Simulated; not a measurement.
# PtCoF6, PBE +U: a self-consistent calculation at fixed positions

Program: an electronic-structure code (development build), plane waves with its own PAW datasets. The cell is strained, with displaced atoms. It was generated, and needn't be a real material.

## Input

Lengths are in Å, energies in eV and positions fractional. Keys for the starting density, mixing and convergence are left out.

```yaml
crystal:
  lattice:
    - [4.880429, 0.064759, 0.055351]
    - [-2.384132, 4.475429, -0.031028]
    - [0.013571, -3.008766, 4.476237]
  atoms:
    - { symbol: Pt, position: [0.0257, 0.999632, 0.999911] }
    - { symbol: Co, position: [0.510329, 0.015799, 0.474514], spin: 3.0 }
    - { symbol: F, position: [0.232648, 0.868888, 0.745855] }
    - { symbol: F, position: [0.875251, 0.135352, 0.750274] }
    - { symbol: F, position: [0.637999, 0.497208, 0.75468] }
    - { symbol: F, position: [0.746603, 0.119257, 0.270616] }
    - { symbol: F, position: [0.138262, 0.906508, 0.264773] }
    - { symbol: F, position: [0.364589, 0.502941, 0.260757] }
kpoints:
  mp_grid: { grid: [4, 5, 4], shift: [0.0, 0.5, 0.0] }
magnetization:
  spin_polarized: true
scf:
  occupations: { method: cold, width: 0.03 }
hamiltonian:
  pseudopotentials: { kind: paw }
  xc: pbe
  hubbard:
    sites: [{ species: Co, l: d, u_eff: 4.19 }]
    projectors: all-electron-ortho-atomic
basis:
  ecutwfc: 420
```

## Result

- Free energy: -22491.8606 eV per cell, -2811.4826 eV per atom (its zero depends on the PAW datasets)
- Energy extrapolated to zero smearing: -22491.8606 eV per cell
- Valence electrons: 77
- k-points at the start of the run: 42
- Spin: collinear
- Total spin moment of the cell: about 3.0 μB

Electrons near each atom are the smooth valence density's integral over a sphere (radii in Å: Pt 1.40, Co 1.39, F 0.96). The spheres may overlap, only waves up to 11 Å⁻¹ are summed, and the values aren't ionic charges. The spin moments are the program's own, from other spheres that don't overlap.

| Atom | Electrons | Spin moment, μB |
|---|---|---|
| Pt 1 | 17.81 | 0.04 |
| Co 2 | 17.72 | 2.33 |
| F 3 | 6.87 | 0.02 |
| F 4 | 6.70 | 0.02 |
| F 5 | 6.73 | 0.04 |
| F 6 | 6.84 | 0.05 |
| F 7 | 6.82 | 0.04 |
| F 8 | 6.73 | 0.02 |

Eigenvalues of the Hubbard occupation matrices (spin up; spin down):

- Co 2 3d: 0.96 0.97 1.00 1.00 1.00; 0.06 0.11 0.13 0.97 0.98

Long-wave Fourier components of the smooth valence density, as the integral over the cell of the density times exp(-iG·r), in electrons:

| h k l | d, Å | Re | Im |
|---|---|---|---|
| 0 0 1 | 4.473 | -2.21 | -2.17 |
| 0 1 -1 | 4.275 | -0.75 | 5.09 |
| 1 0 0 | 4.151 | -0.13 | -1.39 |
| 1 -1 0 | 4.023 | -1.18 | -2.78 |
| 0 1 0 | 3.738 | 31.2 | -2.23 |
| 1 -1 1 | 3.621 | 31.5 | -0.59 |
| 1 0 -1 | 3.611 | 30.7 | -5.94 |
| 0 1 -2 | 2.694 | 15.2 | -4.72 |
| 1 0 1 | 2.679 | 15.8 | 0.86 |
| 1 -1 -1 | 2.606 | 15.8 | -2.49 |
| 1 1 -1 | 2.588 | 5.80 | -6.63 |
| 1 -2 1 | 2.529 | 6.15 | 0.91 |
| 2 -1 0 | 2.439 | 6.59 | -4.11 |
| 0 1 1 | 2.304 | -3.73 | -1.55 |

This state isn't known to be the ground state.
